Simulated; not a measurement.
# CdNi3N, PBEsol with spin-orbit coupling: a self-consistent calculation at fixed positions

Program: an electronic-structure code (development build), plane waves with its own PAW datasets. The cell is a known structure type with other elements put in, at an estimated volume. It was generated, and needn't be a real material.

## Input

Lengths are in Å, energies in eV and positions fractional. Keys for the starting density, mixing and convergence are left out.

```yaml
crystal:
  lattice:
    - [3.793368, 0.0, 0.0]
    - [0.0, 3.793368, 0.0]
    - [0.0, 0.0, 3.793368]
  atoms:
    - { symbol: Cd, position: [0.0, 0.0, 0.0] }
    - { symbol: Ni, position: [0.0, 0.5, 0.5], spin: 2, spin_axis: [0.0, 0.0, 1.0] }
    - { symbol: Ni, position: [0.5, 0.0, 0.5], spin: 2, spin_axis: [0.0, 0.0, 1.0] }
    - { symbol: Ni, position: [0.5, 0.5, 0.0], spin: 2, spin_axis: [0.0, 0.0, 1.0] }
    - { symbol: "N", position: [0.5, 0.5, 0.5] }
kpoints:
  mp_grid: { grid: [5, 5, 5], shift: [0.5, 0.5, 0.5] }
magnetization:
  noncollinear: true
  spin_orbit: true
scf:
  occupations: { method: fermi_dirac, width: 0.019 }
hamiltonian:
  pseudopotentials: { kind: paw_fr }
  xc: pbesol
basis:
  ecutwfc: 420
```

## Result

- Free energy: -25981.7582 eV per cell, -5196.3516 eV per atom (its zero depends on the PAW datasets)
- Energy extrapolated to zero smearing: -25981.7555 eV per cell
- Valence electrons: 79
- k-points at the start of the run: 18
- Spin: spinor wavefunctions, with every site's spin moment under 0.01 μB

Electrons near each atom are the smooth valence density's integral over a sphere (radii in Å: Cd 1.40, Ni 1.38, N 1.02). The spheres may overlap, only waves up to 11 Å⁻¹ are summed, and the values aren't ionic charges.

| Atom | Electrons |
|---|---|
| Cd 1 | 19.16 |
| Ni 2 | 18.35 |
| Ni 3 | 18.35 |
| Ni 4 | 18.35 |
| N 5 | 5.11 |

Long-wave Fourier components of the smooth valence density, as its integral over the cell times exp(-iG·r), in electrons:

| h k l | d, Å | Re | Im |
|---|---|---|---|
| 0 0 1 | 3.793 | -3.39 | 0.00 |
| 0 1 0 | 3.793 | -3.39 | 0.00 |
| 1 0 0 | 3.793 | -3.39 | 0.00 |
| 0 1 1 | 2.682 | 2.46 | 0.00 |
| 0 1 -1 | 2.682 | 2.46 | 0.00 |
| 1 0 1 | 2.682 | 2.46 | 0.00 |
| 1 0 -1 | 2.682 | 2.46 | 0.00 |
| 1 1 0 | 2.682 | 2.46 | 0.00 |
| 1 -1 0 | 2.682 | 2.46 | 0.00 |
| 1 1 1 | 2.190 | 41.6 | 0.00 |
| 1 1 -1 | 2.190 | 41.6 | 0.00 |
| 1 -1 1 | 2.190 | 41.6 | 0.00 |
| 1 -1 -1 | 2.190 | 41.6 | 0.00 |
| 0 0 2 | 1.897 | 40.5 | 0.00 |

This state isn't known to be the ground state.
